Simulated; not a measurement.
# Te3HLa, r2SCAN: a self-consistent calculation at fixed positions

Program: an electronic-structure code (development build), plane waves with its own PAW datasets. The cell is a known structure type with other elements put in, then strained and with its atoms displaced. It was generated, and needn't be a real material.

## Input

Lengths are in Å, energies in eV and positions fractional. Keys for the starting density, mixing and convergence are left out.

```yaml
crystal:
  lattice:
    - [4.895918, 0.02549, 0.068127]
    - [0.02549, 4.788004, -0.070335]
    - [0.068127, -0.070335, 4.926234]
  atoms:
    - { symbol: Te, position: [0.49359, 0.503964, 0.992894] }
    - { symbol: Te, position: [0.002036, 0.491512, 0.509081] }
    - { symbol: Te, position: [0.515609, 0.001555, 0.51133] }
    - { symbol: H, position: [0.498149, 0.506572, 0.503554] }
    - { symbol: La, position: [0.014444, 0.999226, 0.002265] }
kpoints:
  mp_grid: { grid: [4, 4, 4], shift: [0.5, 0.5, 0.5] }
magnetization:
  spin_polarized: false
scf:
  occupations: { method: cold, width: 0.1204 }
  lower_state_search: "off"
hamiltonian:
  pseudopotentials: { kind: paw }
  xc: r2scan
basis:
  ecutwfc: 500
```

## Result

- Free energy: -27266.5461 eV per cell, -5453.3092 eV per atom (its zero depends on the PAW datasets)
- Energy extrapolated to zero smearing: -27266.5446 eV per cell
- Valence electrons: 60
- k-points at the start of the run: 32
- Spin: not polarised

Electrons near each atom are the smooth valence density's integral over a sphere (radii in Å: Te 1.40, H 0.66, La 1.40). The spheres may overlap, only waves up to 11 Å⁻¹ are summed, and the values aren't ionic charges.

| Atom | Electrons |
|---|---|
| Te 1 | 14.12 |
| Te 2 | 14.11 |
| Te 3 | 14.10 |
| H 4 | 0.53 |
| La 5 | 8.13 |

Long-wave Fourier components of the smooth valence density, as its integral over the cell times exp(-iG·r), in electrons:

| h k l | d, Å | Re | Im |
|---|---|---|---|
| 0 0 1 | 4.923 | -6.48 | 2.13 |
| 1 0 0 | 4.894 | -6.48 | -0.09 |
| 0 1 0 | 4.786 | -6.51 | -0.41 |
| 1 0 1 | 3.521 | -5.10 | -2.48 |
| 0 1 -1 | 3.483 | -4.99 | 1.31 |
| 1 1 0 | 3.441 | -4.93 | 0.41 |
| 1 0 -1 | 3.423 | -5.02 | -1.08 |
| 1 -1 0 | 3.403 | -4.98 | 1.87 |
| 0 1 1 | 3.383 | -4.97 | 0.53 |
| 1 -1 1 | 2.854 | 29.6 | -1.96 |
| 1 1 -1 | 2.822 | 29.5 | 0.03 |
| 1 1 1 | 2.819 | 29.3 | -1.51 |
| 1 -1 -1 | 2.748 | 28.7 | -0.37 |
| 0 0 2 | 2.462 | 26.1 | -1.36 |

This state isn't known to be the ground state.
